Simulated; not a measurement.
# Mn2Si2Os, PBE: a self-consistent calculation at fixed positions

Program: an electronic-structure code (development build), plane waves with its own PAW datasets. The cell is a known structure type with other elements put in, then strained and with its atoms displaced. It was generated, and needn't be a real material.

## Input

Lengths are in Å, energies in eV and positions fractional. Keys for the starting density, mixing and convergence are left out.

```yaml
crystal:
  lattice:
    - [0.00346, 3.76136, 0.007485]
    - [3.770992, 0.00346, -0.001042]
    - [1.888502, 1.873245, -4.616376]
  atoms:
    - { symbol: Mn, position: [0.768458, 0.260667, 0.506066] }
    - { symbol: Mn, position: [0.273202, 0.738624, 0.510797] }
    - { symbol: Si, position: [0.372598, 0.366413, 0.255291] }
    - { symbol: Si, position: [0.608428, 0.627264, 0.762342] }
    - { symbol: Os, position: [0.007585, 0.000224, 0.994354] }
kpoints:
  mp_grid: { grid: [5, 5, 4], shift: [0.5, 0.0, 0.0] }
magnetization:
  spin_polarized: false
scf:
  occupations: { method: fermi_dirac }
  lower_state_search: "off"
hamiltonian:
  pseudopotentials: { kind: paw }
  xc: pbe
basis:
  ecutwfc: 420
```

## Result

- Free energy: -20451.7851 eV per cell, -4090.3570 eV per atom (its zero depends on the PAW datasets)
- Energy extrapolated to zero smearing: -20451.6718 eV per cell
- Valence electrons: 54
- k-points at the start of the run: 51
- Spin: not polarised

Electrons near each atom are the smooth valence density's integral over a sphere (radii in Å: Mn 1.40, Si 1.40, Os 1.40). The spheres may overlap, only waves up to 11 Å⁻¹ are summed, and the values aren't ionic charges.

| Atom | Electrons |
|---|---|
| Mn 1 | 15.34 |
| Mn 2 | 15.36 |
| Si 3 | 4.28 |
| Si 4 | 4.34 |
| Os 5 | 14.48 |

Long-wave Fourier components of the smooth valence density, as its integral over the cell times exp(-iG·r), in electrons:

| h k l | d, Å | Re | Im |
|---|---|---|---|
| 0 0 1 | 4.620 | -13.0 | 1.80 |
| 0 1 1 | 3.492 | 9.29 | 0.38 |
| 0 1 0 | 3.491 | 6.67 | -0.06 |
| 1 0 0 | 3.489 | 7.72 | -0.60 |
| 1 0 1 | 3.479 | 8.89 | -0.27 |
| 1 1 1 | 2.666 | -9.54 | 3.46 |
| 1 -1 0 | 2.661 | -9.65 | 2.28 |
| 1 0 -1 | 2.388 | 7.45 | -0.46 |
| 0 1 2 | 2.386 | 6.75 | 0.51 |
| 0 1 -1 | 2.385 | 8.99 | -0.12 |
| 1 0 2 | 2.378 | 6.69 | 0.36 |
| 1 1 0 | 2.311 | 23.4 | -2.54 |
| 0 0 2 | 2.310 | 22.9 | -1.27 |
| 1 -1 -1 | 2.309 | 23.4 | -1.91 |

This state isn't known to be the ground state.
